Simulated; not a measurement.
# Y10Si6, r2SCAN: a self-consistent calculation at fixed positions

Program: an electronic-structure code (development build), plane waves with its own PAW datasets. The cell is a known structure type with other elements put in, then strained and with its atoms displaced. It was generated, and needn't be a real material.

## Input

Lengths are in Å, energies in eV and positions fractional. Keys for the starting density, mixing and convergence are left out.

```yaml
crystal:
  lattice:
    - [0.034923, 7.624769, -0.02241]
    - [7.573866, 0.034923, 0.051053]
    - [3.75747, 3.850444, -6.97664]
  atoms:
    - { symbol: "Y", position: [0.821104, 0.302064, 0.696864] }
    - { symbol: "Y", position: [0.303917, 0.466577, 0.6961] }
    - { symbol: "Y", position: [0.471685, 0.974977, 0.715379] }
    - { symbol: "Y", position: [0.968476, 0.819293, 0.707477] }
    - { symbol: "Y", position: [0.68588, 0.517021, 0.284698] }
    - { symbol: "Y", position: [0.189062, 0.701805, 0.288712] }
    - { symbol: "Y", position: [0.039335, 0.171809, 0.28295] }
    - { symbol: "Y", position: [0.531932, 0.014672, 0.296712] }
    - { symbol: "Y", position: [0.018666, 0.006509, 0.992739] }
    - { symbol: "Y", position: [0.511243, 0.507454, 0.992914] }
    - { symbol: Si, position: [0.249307, 0.258362, 0.50335] }
    - { symbol: Si, position: [0.738911, 0.742546, 0.515448] }
    - { symbol: Si, position: [0.855276, 0.38157, 0.008539] }
    - { symbol: Si, position: [0.37534, 0.118728, 0.998457] }
    - { symbol: Si, position: [0.117484, 0.638202, 0.99082] }
    - { symbol: Si, position: [0.633272, 0.87839, 0.99277] }
kpoints:
  mp_grid: { grid: [3, 3, 3], shift: [0.0, 0.5, 0.0] }
magnetization:
  spin_polarized: false
scf:
  occupations: { method: fermi_dirac, width: 0.0476 }
  lower_state_search: "off"
hamiltonian:
  pseudopotentials: { kind: paw }
  xc: r2scan
basis:
  ecutwfc: 500
```

## Result

- Free energy: -42442.5998 eV per cell, -2652.6625 eV per atom (its zero depends on the PAW datasets)
- Energy extrapolated to zero smearing: -42442.5370 eV per cell
- Valence electrons: 134
- k-points at the start of the run: 14
- Spin: not polarised

Electrons near each atom are the smooth valence density's integral over a sphere (radii in Å: Y 1.40, Si 1.40). The spheres may overlap, only waves up to 11 Å⁻¹ are summed, and the values aren't ionic charges.

| Atom | Electrons |
|---|---|
| Y 1 | 8.81 |
| Y 2 | 8.82 |
| Y 3 | 8.86 |
| Y 4 | 8.85 |
| Y 5 | 8.84 |
| Y 6 | 8.82 |
| Y 7 | 8.82 |
| Y 8 | 8.80 |
| Y 9 | 8.93 |
| Y 10 | 8.88 |
| Si 11 | 3.21 |
| Si 12 | 3.16 |
| Si 13 | 3.37 |
| Si 14 | 3.40 |
| Si 15 | 3.32 |
| Si 16 | 3.39 |

Long-wave Fourier components of the smooth valence density, as the integral over the cell of the density times exp(-iG·r), in electrons:

| h k l | d, Å | Re | Im |
|---|---|---|---|
| 0 0 1 | 6.990 | 5.68 | 0.93 |
| 1 0 1 | 6.711 | -0.23 | 0.99 |
| 0 1 0 | 6.697 | 2.58 | 0.35 |
| 1 0 0 | 6.677 | 0.31 | -0.63 |
| 0 1 1 | 6.622 | 1.37 | 0.99 |
| 1 1 1 | 5.398 | -0.62 | -4.92 |
| 1 -1 0 | 5.348 | 2.30 | -1.14 |
| 1 1 0 | 4.284 | 9.35 | -2.63 |
| 1 -1 1 | 4.276 | 7.55 | -1.79 |
| 1 1 2 | 4.261 | 9.12 | -0.46 |
| 1 -1 -1 | 4.220 | 10.9 | -2.67 |
| 0 1 -1 | 3.993 | -0.16 | 0.64 |
| 1 0 2 | 3.987 | 0.01 | -1.72 |
| 1 0 -1 | 3.966 | 0.32 | -0.39 |

This state isn't known to be the ground state.
